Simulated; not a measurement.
# O2HgK2, PBE: a self-consistent calculation at fixed positions

Program: an electronic-structure code (development build), plane waves with its own PAW datasets. The cell is a known structure type with other elements put in, at an estimated volume. It was generated, and needn't be a real material.

## Input

Lengths are in Å, energies in eV and positions fractional. Keys for the starting density, mixing and convergence are left out.

```yaml
crystal:
  lattice:
    - [0.0, 4.063239, 0.0]
    - [4.063239, 0.0, 0.0]
    - [2.031619, 2.031619, -6.776735]
  atoms:
    - { symbol: O, position: [0.136, 0.136, 0.728] }
    - { symbol: O, position: [0.864, 0.864, 0.272] }
    - { symbol: Hg, position: [0.0, 0.0, 0.0] }
    - { symbol: K, position: [0.343, 0.343, 0.314] }
    - { symbol: K, position: [0.657, 0.657, 0.686] }
kpoints:
  mp_grid: { grid: [5, 5, 3], shift: [0.0, 0.0, 0.0] }
magnetization:
  spin_polarized: false
scf:
  occupations: { method: fermi_dirac, width: 0.0331 }
  lower_state_search: "off"
hamiltonian:
  pseudopotentials: { kind: paw }
  xc: pbe
basis:
  ecutwfc: 420
```

## Result

- Free energy: -18023.8280 eV per cell, -3604.7656 eV per atom (its zero depends on the PAW datasets)
- Energy extrapolated to zero smearing: -18023.8280 eV per cell
- Valence electrons: 50
- k-points at the start of the run: 24
- Spin: not polarised

Electrons near each atom are the smooth valence density's integral over a sphere (radii in Å: O 0.95, Hg 1.40, K 1.40). The spheres may overlap, only waves up to 11 Å⁻¹ are summed, and the values aren't ionic charges.

| Atom | Electrons |
|---|---|
| O 1 | 5.68 |
| O 2 | 5.68 |
| Hg 3 | 19.31 |
| K 4 | 7.85 |
| K 5 | 7.85 |

Long-wave Fourier components of the smooth valence density, as its integral over the cell times exp(-iG·r), in electrons:

| h k l | d, Å | Re | Im |
|---|---|---|---|
| 0 0 1 | 6.777 | 10.2 | 0.00 |
| 0 1 0 | 3.892 | 14.9 | 0.00 |
| 1 0 0 | 3.892 | 14.9 | 0.00 |
| 0 1 1 | 3.892 | 14.9 | 0.00 |
| 1 0 1 | 3.892 | 14.9 | 0.00 |
| 0 0 2 | 3.388 | -3.76 | 0.00 |
| 0 1 2 | 3.021 | 14.9 | 0.00 |
| 0 1 -1 | 3.021 | 14.9 | 0.00 |
| 1 0 2 | 3.021 | 14.9 | 0.00 |
| 1 0 -1 | 3.021 | 14.9 | 0.00 |
| 1 -1 0 | 2.873 | 30.4 | 0.00 |
| 1 1 1 | 2.873 | 30.4 | 0.00 |
| 1 1 2 | 2.645 | 6.38 | 0.00 |
| 1 1 0 | 2.645 | 6.38 | 0.00 |

This state isn't known to be the ground state.
